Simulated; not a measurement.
# Te6Mo6Ag, LDA: a self-consistent calculation at fixed positions

Program: an electronic-structure code (development build), plane waves with its own PAW datasets. The cell is strained, with displaced atoms. It was generated, and needn't be a real material.

## Input

Lengths are in Å, energies in eV and positions fractional. Keys for the starting density, mixing and convergence are left out.

```yaml
crystal:
  lattice:
    - [0.028429, 4.731328, -0.001612]
    - [8.836598, -2.311566, 0.126104]
    - [4.339328, 0.03004, -8.046521]
  atoms:
    - { symbol: Te, position: [0.878043, 0.781514, 0.66277], spin: 0.0 }
    - { symbol: Te, position: [0.137256, 0.226169, 0.364282], spin: 0.0 }
    - { symbol: Mo, position: [0.707797, 0.424734, 0.689138], spin: -2.0 }
    - { symbol: Mo, position: [0.263265, 0.561543, 0.315808], spin: -2.0 }
    - { symbol: Ag, position: [0.005865, 0.99313, 0.991589], spin: 0.0 }
    - { symbol: Mo, position: [0.869108, 0.707319, 0.369942], spin: 2.0 }
    - { symbol: Mo, position: [0.150404, 0.300837, 0.604755], spin: -2.0 }
    - { symbol: Te, position: [0.861664, 0.639101, 0.089019], spin: 0.0 }
    - { symbol: Te, position: [0.17635, 0.376065, 0.891213], spin: 0.0 }
    - { symbol: Te, position: [0.553637, 0.109042, 0.740335], spin: 0.0 }
    - { symbol: Te, position: [0.449698, 0.918801, 0.233256], spin: 0.0 }
    - { symbol: Mo, position: [0.673338, 0.372499, 0.425928], spin: -2.0 }
    - { symbol: Mo, position: [0.320328, 0.604938, 0.590921], spin: -2.0 }
kpoints:
  mp_grid: { grid: [4, 3, 3], shift: [0.5, 0.0, 0.5] }
magnetization:
  spin_polarized: true
scf:
  occupations: { method: fermi_dirac, width: 0.0162 }
hamiltonian:
  pseudopotentials: { kind: paw }
  xc: lda
basis:
  ecutwfc: 420
```

## Result

- Free energy: -77478.2677 eV per cell, -5959.8667 eV per atom (its zero depends on the PAW datasets)
- Energy extrapolated to zero smearing: -77478.2640 eV per cell
- Valence electrons: 199
- k-points at the start of the run: 18
- Spin: collinear, with every site's spin moment under 0.01 μB

Electrons near each atom are the smooth valence density's integral over a sphere (radii in Å: Te 1.40, Mo 1.40, Ag 1.40). The spheres may overlap, only waves up to 11 Å⁻¹ are summed, and the values aren't ionic charges.

| Atom | Electrons |
|---|---|
| Te 1 | 14.04 |
| Te 2 | 14.26 |
| Mo 3 | 12.80 |
| Mo 4 | 12.78 |
| Ag 5 | 17.96 |
| Mo 6 | 12.59 |
| Mo 7 | 12.94 |
| Te 8 | 14.14 |
| Te 9 | 14.22 |
| Te 10 | 14.29 |
| Te 11 | 14.11 |
| Mo 12 | 12.81 |
| Mo 13 | 12.75 |

Long-wave Fourier components of the smooth valence density, as its integral over the cell times exp(-iG·r), in electrons:

| h k l | d, Å | Re | Im |
|---|---|---|---|
| 0 0 1 | 8.107 | -26.0 | 3.78 |
| 0 1 0 | 7.849 | -22.2 | -2.66 |
| 0 1 1 | 7.688 | 53.3 | 6.23 |
| 0 1 -1 | 4.664 | 6.56 | 9.44 |
| 0 1 2 | 4.562 | 19.6 | -5.37 |
| 1 0 0 | 4.543 | 23.0 | -4.14 |
| 1 -1 0 | 4.517 | 19.2 | -4.37 |
| 0 2 1 | 4.424 | 22.4 | -0.92 |
| 1 0 1 | 4.212 | 6.70 | -0.34 |
| 1 -1 -1 | 4.188 | 5.13 | -7.08 |
| 0 0 2 | 4.054 | -9.08 | -0.52 |
| 0 2 0 | 3.925 | -1.46 | 3.32 |
| 0 2 2 | 3.844 | -5.73 | -0.14 |
| 1 0 -1 | 3.753 | 22.9 | 2.94 |

This state isn't known to be the ground state.
